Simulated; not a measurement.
# Ni2Yb2In4, r2SCAN: a self-consistent calculation at fixed positions

Program: an electronic-structure code (development build), plane waves with its own PAW datasets. The cell is strained, with displaced atoms. It was generated, and needn't be a real material.

## Input

Lengths are in Å, energies in eV and positions fractional. Keys for the starting density, mixing and convergence are left out.

```yaml
crystal:
  lattice:
    - [4.381352, 0.021629, 0.033167]
    - [2.164737, -5.214292, 0.010323]
    - [-0.058383, -0.009189, -7.813716]
  atoms:
    - { symbol: Ni, position: [0.755975, 0.442352, 0.769349] }
    - { symbol: Ni, position: [0.205107, 0.552376, 0.252834] }
    - { symbol: Yb, position: [0.037454, 0.898926, 0.737663] }
    - { symbol: Yb, position: [0.948289, 0.122369, 0.241431] }
    - { symbol: In, position: [0.367351, 0.335344, 0.973012] }
    - { symbol: In, position: [0.672219, 0.703202, 0.449314] }
    - { symbol: In, position: [0.659537, 0.682804, 0.042477] }
    - { symbol: In, position: [0.327518, 0.303288, 0.539189] }
kpoints:
  mp_grid: { grid: [5, 4, 3], shift: [0.0, 0.5, 0.5] }
magnetization:
  spin_polarized: true
scf:
  occupations: { method: methfessel_paxton, width: 0.0354 }
hamiltonian:
  pseudopotentials: { kind: paw }
  xc: r2scan
basis:
  ecutwfc: 500
```

## Result

- Free energy: -61752.4806 eV per cell, -7719.0601 eV per atom (its zero depends on the PAW datasets)
- Energy extrapolated to zero smearing: -61752.4807 eV per cell
- Valence electrons: 136
- k-points at the start of the run: 30
- Spin: collinear
- Total spin moment of the cell: about 0.2 μB

Electrons near each atom are the smooth valence density's integral over a sphere (radii in Å: Ni 1.38, Yb 1.40, In 1.40). The spheres may overlap, only waves up to 11 Å⁻¹ are summed, and the values aren't ionic charges. The spin moments are the program's own, from other spheres that don't overlap.

| Atom | Electrons | Spin moment, μB |
|---|---|---|
| Ni 1 | 17.58 | 0.01 |
| Ni 2 | 17.67 | 0.01 |
| Yb 3 | 21.98 | 0.06 |
| Yb 4 | 22.00 | 0.05 |
| In 5 | 11.63 | 0.00 |
| In 6 | 11.50 | 0.00 |
| In 7 | 11.60 | 0.00 |
| In 8 | 11.52 | 0.00 |

Long-wave Fourier components of the smooth valence density, as its integral over the cell times exp(-iG·r), in electrons:

| h k l | d, Å | Re | Im |
|---|---|---|---|
| 0 0 1 | 7.813 | 1.62 | -2.11 |
| 0 1 0 | 5.225 | -15.7 | -1.94 |
| 0 1 1 | 4.348 | -10.5 | 0.24 |
| 0 1 -1 | 4.339 | 0.59 | -4.28 |
| 1 0 0 | 4.054 | 21.1 | 3.20 |
| 1 1 0 | 4.026 | 19.2 | 1.42 |
| 0 0 2 | 3.906 | -35.0 | -1.21 |
| 1 0 -1 | 3.621 | 8.68 | 6.24 |
| 1 1 -1 | 3.598 | -2.47 | -7.73 |
| 1 0 1 | 3.577 | -14.5 | 0.96 |
| 1 1 1 | 3.560 | 11.7 | 3.51 |
| 0 1 2 | 3.132 | -11.0 | -5.46 |
| 0 1 -2 | 3.125 | -9.38 | 8.26 |
| 1 0 -2 | 2.834 | -43.3 | 2.01 |

This state isn't known to be the ground state.
